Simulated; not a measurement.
# Li2Be2B2O6, a composed functional: a self-consistent calculation at fixed positions

Program: an electronic-structure code (development build), plane waves with its own PAW datasets. The cell is a slab in vacuum. It was generated, and needn't be a real material.

## Input

Lengths are in Å, energies in eV and positions fractional. Keys for the starting density, mixing and convergence are left out.

```yaml
crystal:
  lattice:
    - [7.716183, 0.0, 0.0]
    - [-2.270662, 5.346508, 0.0]
    - [0.0, 0.0, 18.23266892]
  atoms:
    - { symbol: Li, position: [0.435307, 0.56911, 0.51123749] }
    - { symbol: Li, position: [0.053025, 0.872063, 0.48379594] }
    - { symbol: Be, position: [0.04028, 0.353931, 0.51441237] }
    - { symbol: Be, position: [0.454832, 0.100273, 0.4837834] }
    - { symbol: B, position: [0.735602, 0.979489, 0.51474801] }
    - { symbol: B, position: [0.763888, 0.469695, 0.47991633] }
    - { symbol: O, position: [0.900205, 0.092465, 0.48792758] }
    - { symbol: O, position: [0.593774, 0.361763, 0.50589646] }
    - { symbol: O, position: [0.200821, 0.458483, 0.46619615] }
    - { symbol: O, position: [0.282069, 0.993956, 0.53380385] }
    - { symbol: O, position: [0.911215, 0.541529, 0.51741883] }
    - { symbol: O, position: [0.578655, 0.908789, 0.4775059] }
kpoints:
  mp_grid: { grid: [3, 4, 1], shift: [0.5, 0.5, 0.0] }
magnetization:
  spin_polarized: false
scf:
  occupations: { method: cold, width: 0.0138 }
  lower_state_search: "off"
hamiltonian:
  pseudopotentials: { kind: paw }
  xc: { exchange: r2scan, correlation: pbesol }
efield:
  axis: 3
  dipole_correction: true
basis:
  ecutwfc: 500
```

## Result

- Free energy: -4335.0322 eV per cell, -361.2527 eV per atom (its zero depends on the PAW datasets)
- Energy extrapolated to zero smearing: -4335.0322 eV per cell
- Valence electrons: 52
- k-points at the start of the run: 6
- Spin: not polarised

Electrons near each atom are the smooth valence density's integral over a sphere (radii in Å: Li 1.40, Be 1.31, B 1.15, O 0.95). The spheres may overlap, only waves up to 11 Å⁻¹ are summed, and the values aren't ionic charges.

| Atom | Electrons |
|---|---|
| Li 1 | 3.38 |
| Li 2 | 3.42 |
| Be 3 | 4.38 |
| Be 4 | 4.09 |
| B 5 | 4.96 |
| B 6 | 5.12 |
| O 7 | 6.01 |
| O 8 | 6.00 |
| O 9 | 5.71 |
| O 10 | 5.65 |
| O 11 | 6.00 |
| O 12 | 5.94 |

Long-wave Fourier components of the smooth valence density, as its integral over the cell times exp(-iG·r), in electrons:

| h k l | d, Å | Re | Im |
|---|---|---|---|
| 0 0 1 | 18.233 | -50.9 | -0.62 |
| 0 0 2 | 9.116 | 47.6 | 1.19 |
| 1 0 0 | 7.102 | 0.36 | 2.74 |
| 1 0 1 | 6.618 | -0.07 | -3.04 |
| 1 0 -1 | 6.618 | -0.64 | -2.73 |
| 0 0 3 | 6.078 | -42.8 | -1.65 |
| 1 0 2 | 5.603 | -0.21 | 3.58 |
| 1 0 -2 | 5.603 | 0.86 | 2.97 |
| 1 -1 0 | 5.406 | -4.68 | 0.51 |
| 0 1 0 | 5.346 | 0.29 | -3.11 |
| 1 -1 1 | 5.183 | 8.00 | -0.78 |
| 1 -1 -1 | 5.183 | 1.06 | -0.16 |
| 0 1 1 | 5.130 | -0.40 | 3.81 |
| 0 1 -1 | 5.130 | -0.10 | 2.30 |

This state isn't known to be the ground state.
